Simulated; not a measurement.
# C3PBNH7, r2SCAN: a self-consistent calculation at fixed positions

Program: an electronic-structure code (development build), plane waves with its own PAW datasets. The system is an isolated atom, molecule or cluster in a periodic box.

## Input

Lengths are in Å, energies in eV and positions fractional. Keys for the starting density, mixing and convergence are left out.

```yaml
crystal:
  lattice:
    - [10.45041, 0.0, 0.0]
    - [0.0, 11.571448, 0.0]
    - [0.0, 0.0, 14.440318]
  atoms:
    - { symbol: C, position: [0.438131275, 0.470419885, 0.580249859] }
    - { symbol: P, position: [0.419032224, 0.488731248, 0.697588792] }
    - { symbol: C, position: [0.445656044, 0.56274983, 0.512216425] }
    - { symbol: B, position: [0.47525554, 0.544869423, 0.418001188] }
    - { symbol: C, position: [0.520213177, 0.519580916, 0.317272565] }
    - { symbol: "N", position: [0.468424217, 0.41714554, 0.292822597] }
    - { symbol: H, position: [0.441623883, 0.378105675, 0.558733446] }
    - { symbol: H, position: [0.408404832, 0.60943211, 0.722570478] }
    - { symbol: H, position: [0.399724015, 0.653788313, 0.533746645] }
    - { symbol: H, position: [0.616649425, 0.516918002, 0.318446348] }
    - { symbol: H, position: [0.478560969, 0.586204512, 0.277429522] }
    - { symbol: H, position: [0.511641919, 0.346211687, 0.331770222] }
    - { symbol: H, position: [0.383350575, 0.411938907, 0.298730977] }
kpoints:
  mp_grid: { grid: [1, 1, 1], shift: [0.0, 0.0, 0.0] }
magnetization:
  spin_polarized: false
scf:
  occupations: { method: fermi_dirac }
  lower_state_search: "off"
hamiltonian:
  pseudopotentials: { kind: paw }
  xc: r2scan
basis:
  ecutwfc: 500
```

## Result

- Free energy: -2163.2216 eV per cell, -166.4017 eV per atom (its zero depends on the PAW datasets)
- Energy extrapolated to zero smearing: -2163.2216 eV per cell
- Valence electrons: 32
- k-points at the start of the run: 1
- Spin: not polarised

Electrons near each atom are the smooth valence density's integral over a sphere (radii in Å: C 1.06, P 1.39, B 1.15, N 1.02, H 0.66). The spheres may overlap, only waves up to 11 Å⁻¹ are summed, and the values aren't ionic charges.

| Atom | Electrons |
|---|---|
| C 1 | 4.32 |
| P 2 | 4.94 |
| C 3 | 4.44 |
| B 4 | 3.37 |
| C 5 | 5.09 |
| N 6 | 5.70 |
| H 7 | 0.84 |
| H 8 | 0.73 |
| H 9 | 0.73 |
| H 10 | 0.99 |
| H 11 | 0.92 |
| H 12 | 0.84 |
| H 13 | 1.24 |

Long-wave Fourier components of the smooth valence density, as its integral over the cell times exp(-iG·r), in electrons:

| h k l | d, Å | Re | Im |
|---|---|---|---|
| 0 0 1 | 14.440 | -17.5 | -4.82 |
| 0 1 0 | 11.571 | -28.0 | -0.73 |
| 1 0 0 | 10.450 | -28.2 | -7.36 |
| 0 1 1 | 9.030 | 13.4 | 3.10 |
| 0 1 -1 | 9.030 | 17.4 | -4.95 |
| 1 0 1 | 8.466 | 18.3 | 9.69 |
| 1 0 -1 | 8.466 | 12.7 | -0.79 |
| 1 1 0 | 7.756 | 24.6 | 7.06 |
| 1 -1 0 | 7.756 | 24.9 | 5.50 |
| 0 0 2 | 7.220 | -4.95 | 1.84 |
| 1 1 1 | 6.833 | -14.7 | -6.71 |
| 1 1 -1 | 6.833 | -13.1 | 0.62 |
| 1 -1 1 | 6.833 | -17.8 | -9.70 |
| 1 -1 -1 | 6.833 | -8.82 | 0.60 |

This state isn't known to be the ground state.
